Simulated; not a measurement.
# La2Se6Bi2, a composed functional: a self-consistent calculation at fixed positions

Program: an electronic-structure code (development build), plane waves with its own PAW datasets. The cell is a known structure type with other elements put in, at an estimated volume. It was generated, and needn't be a real material.

## Input

Lengths are in Å, energies in eV and positions fractional. Keys for the starting density, mixing and convergence are left out.

```yaml
crystal:
  lattice:
    - [4.169922, 0.0, 0.0]
    - [2.084961, -6.721606, 0.0]
    - [0.0, 0.0, -10.196883]
  atoms:
    - { symbol: La, position: [0.74759, 0.50482, 0.75] }
    - { symbol: La, position: [0.25241, 0.49518, 0.25] }
    - { symbol: Se, position: [0.0831, 0.8338, 0.75] }
    - { symbol: Se, position: [0.9169, 0.1662, 0.25] }
    - { symbol: Bi, position: [0.0, 0.0, 0.0] }
    - { symbol: Bi, position: [0.0, 0.0, 0.5] }
    - { symbol: Se, position: [0.35719, 0.28562, 0.9393] }
    - { symbol: Se, position: [0.64281, 0.71438, 0.4393] }
    - { symbol: Se, position: [0.64281, 0.71438, 0.0607] }
    - { symbol: Se, position: [0.35719, 0.28562, 0.5607] }
kpoints:
  mp_grid: { grid: [5, 3, 2], shift: [0.0, 0.0, 0.5] }
magnetization:
  spin_polarized: false
scf:
  occupations: { method: fermi_dirac, width: 0.022 }
  lower_state_search: "off"
hamiltonian:
  pseudopotentials: { kind: paw }
  xc: { exchange: r2scan, correlation: pbe }
basis:
  ecutwfc: 500
```

## Result

- Free energy: -70226.3346 eV per cell, -7022.6335 eV per atom (its zero depends on the PAW datasets)
- Energy extrapolated to zero smearing: -70226.3346 eV per cell
- Valence electrons: 148
- k-points at the start of the run: 8
- Spin: not polarised

Electrons near each atom are the smooth valence density's integral over a sphere (radii in Å: La 1.40, Se 1.40, Bi 1.40). The spheres may overlap, only waves up to 11 Å⁻¹ are summed, and the values aren't ionic charges.

| Atom | Electrons |
|---|---|
| La 1 | 8.06 |
| La 2 | 8.06 |
| Se 3 | 15.17 |
| Se 4 | 15.17 |
| Bi 5 | 12.61 |
| Bi 6 | 12.61 |
| Se 7 | 15.07 |
| Se 8 | 15.07 |
| Se 9 | 15.07 |
| Se 10 | 15.07 |

Long-wave Fourier components of the smooth valence density, as its integral over the cell times exp(-iG·r), in electrons:

| h k l | d, Å | Re | Im |
|---|---|---|---|
| 0 1 0 | 6.722 | 10.2 | 0.00 |
| 0 1 1 | 5.612 | -4.48 | 0.00 |
| 0 1 -1 | 5.612 | 4.48 | 0.00 |
| 0 0 2 | 5.098 | 20.8 | 0.00 |
| 0 1 2 | 4.062 | 10.7 | 0.00 |
| 0 1 -2 | 4.062 | 10.7 | 0.00 |
| 1 0 0 | 3.983 | 9.85 | 0.00 |
| 1 1 0 | 3.983 | 9.85 | 0.00 |
| 1 0 1 | 3.710 | 16.1 | 0.00 |
| 1 0 -1 | 3.710 | -16.1 | 0.00 |
| 1 1 1 | 3.710 | -16.1 | 0.00 |
| 1 1 -1 | 3.710 | 16.1 | 0.00 |
| 0 2 0 | 3.361 | -27.1 | 0.00 |
| 0 2 1 | 3.192 | -26.5 | 0.00 |

This state isn't known to be the ground state.
